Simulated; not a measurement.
# Ba4Tl4Zn2, a composed functional: a self-consistent calculation at fixed positions

Program: an electronic-structure code (development build), plane waves with its own PAW datasets. The cell is a known structure type with other elements put in, at an estimated volume. It was generated, and needn't be a real material.

## Input

Lengths are in Å, energies in eV and positions fractional. Keys for the starting density, mixing and convergence are left out.

```yaml
crystal:
  lattice:
    - [0.0, 0.0, 6.909738]
    - [6.98138, -3.547954, 3.454869]
    - [6.98138, 3.547954, -3.454869]
  atoms:
    - { symbol: Ba, position: [0.29327, 0.07086, 0.6574] }
    - { symbol: Ba, position: [0.70673, 0.92914, 0.3426] }
    - { symbol: Ba, position: [0.20673, 0.6574, 0.07086] }
    - { symbol: Ba, position: [0.79327, 0.3426, 0.92914] }
    - { symbol: Tl, position: [0.28871, 0.82502, 0.40244] }
    - { symbol: Tl, position: [0.71129, 0.17498, 0.59756] }
    - { symbol: Tl, position: [0.21129, 0.40244, 0.82502] }
    - { symbol: Tl, position: [0.78871, 0.59756, 0.17498] }
    - { symbol: Zn, position: [0.25, 0.5, 0.5] }
    - { symbol: Zn, position: [0.75, 0.5, 0.5] }
kpoints:
  mp_grid: { grid: [2, 2, 2], shift: [0, 0, 0] }
magnetization:
  spin_polarized: false
scf:
  occupations: { method: gaussian, width: 0.0233 }
hamiltonian:
  pseudopotentials: { kind: paw }
  xc: { exchange: pbe, correlation: pbe, exx: { coeff: 0.196 } }
basis:
  ecutwfc: 420
```

## Result

The hybrid ran on the mesh above. Its free energy and density were then corrected to a 4×3×3 mesh, by adding the change that a PBE run showed between the two meshes.

- Free energy: -76228.1936 eV per cell, -7622.8194 eV per atom (its zero depends on the PAW datasets)
- Valence electrons: 116
- k-points at the start of the run: 5
- Spin: not polarised

Electrons near each atom are the smooth valence density's integral over a sphere (radii in Å: Ba 1.40, Tl 1.40, Zn 1.40). The spheres may overlap, only waves up to 11 Å⁻¹ are summed, and the values aren't ionic charges.

| Atom | Electrons |
|---|---|
| Ba 1 | 7.37 |
| Ba 2 | 7.37 |
| Ba 3 | 7.37 |
| Ba 4 | 7.37 |
| Tl 5 | 11.38 |
| Tl 6 | 11.38 |
| Tl 7 | 11.38 |
| Tl 8 | 11.38 |
| Zn 9 | 11.26 |
| Zn 10 | 11.26 |

Long-wave Fourier components of the smooth valence density, as its integral over the cell times exp(-iG·r), in electrons:

| h k l | d, Å | Re | Im |
|---|---|---|---|
| 0 1 1 | 6.981 | 24.5 | 0.00 |
| 0 0 1 | 6.326 | -24.8 | 0.00 |
| 0 1 0 | 6.326 | -24.8 | 0.00 |
| 1 0 -2 | 4.038 | -14.7 | 0.00 |
| 1 1 1 | 4.038 | -14.6 | 0.00 |
| 1 2 0 | 4.038 | 14.7 | 0.00 |
| 1 -1 -1 | 4.038 | 14.6 | 0.00 |
| 0 1 2 | 3.892 | -19.0 | 0.00 |
| 0 2 1 | 3.892 | -19.0 | 0.00 |
| 0 1 -1 | 3.548 | -25.7 | 0.00 |
| 0 2 2 | 3.491 | -29.2 | 0.00 |
| 2 1 -1 | 3.455 | 30.4 | 0.00 |
| 0 0 2 | 3.163 | 15.4 | 0.00 |
| 0 2 0 | 3.163 | 15.4 | 0.00 |

This state isn't known to be the ground state.
